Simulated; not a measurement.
# Pt4Na2, r2SCANh: a self-consistent calculation at fixed positions

Program: an electronic-structure code (development build), plane waves with its own PAW datasets. The cell is strained, with displaced atoms. It was generated, and needn't be a real material.

## Input

Lengths are in Å, energies in eV and positions fractional. Keys for the starting density, mixing and convergence are left out.

```yaml
crystal:
  lattice:
    - [-0.028759, 3.653733, 3.881956]
    - [3.878188, -0.033451, 3.886648]
    - [3.789405, 3.569643, 0.055332]
  atoms:
    - { symbol: Pt, position: [0.495279, 0.489031, 0.512968] }
    - { symbol: Pt, position: [0.997255, 0.50134, 0.499551] }
    - { symbol: Pt, position: [0.502198, 0.497152, 0.999008] }
    - { symbol: Pt, position: [0.514692, 0.000923, 0.498603] }
    - { symbol: Na, position: [0.127674, 0.130603, 0.118172] }
    - { symbol: Na, position: [0.875784, 0.876793, 0.866173] }
kpoints:
  mp_grid: { grid: [2, 2, 3], shift: [0, 0, 0] }
magnetization:
  spin_polarized: false
scf:
  occupations: { method: fermi_dirac }
hamiltonian:
  pseudopotentials: { kind: paw }
  xc: r2scanh
basis:
  ecutwfc: 500
```

## Result

The hybrid ran on the mesh above. Its free energy and density were then corrected to a 4×4×4 mesh, by adding the change that an r2SCAN run showed between the two meshes.

- Free energy: -53120.9786 eV per cell, -8853.4964 eV per atom (its zero depends on the PAW datasets)
- Valence electrons: 90
- k-points at the start of the run: 8
- Spin: not polarised

Electrons near each atom are the smooth valence density's integral over a sphere (radii in Å: Pt 1.40, Na 1.40). The spheres may overlap, only waves up to 11 Å⁻¹ are summed, and the values aren't ionic charges.

| Atom | Electrons |
|---|---|
| Pt 1 | 17.11 |
| Pt 2 | 17.07 |
| Pt 3 | 17.14 |
| Pt 4 | 17.08 |
| Na 5 | 8.36 |
| Na 6 | 8.36 |

Long-wave Fourier components of the smooth valence density, as its integral over the cell times exp(-iG·r), in electrons:

| h k l | d, Å | Re | Im |
|---|---|---|---|
| 0 1 0 | 4.405 | -17.5 | -1.44 |
| 1 0 0 | 4.401 | -17.4 | 1.20 |
| 1 1 1 | 4.351 | 17.0 | -1.35 |
| 0 0 1 | 4.269 | -17.1 | 1.58 |
| 1 1 0 | 3.856 | -0.28 | 2.53 |
| 0 1 1 | 3.846 | -0.25 | -0.60 |
| 1 0 1 | 3.627 | -0.23 | -1.88 |
| 1 2 1 | 2.745 | -12.7 | -0.30 |
| 1 0 -1 | 2.702 | 12.4 | -0.61 |
| 1 -1 0 | 2.681 | 12.5 | 0.05 |
| 2 1 1 | 2.660 | -12.3 | 2.44 |
| 0 1 -1 | 2.624 | 12.2 | 0.43 |
| 1 1 2 | 2.598 | -12.3 | -0.62 |
| 0 2 1 | 2.335 | -24.9 | 0.01 |

This state isn't known to be the ground state.
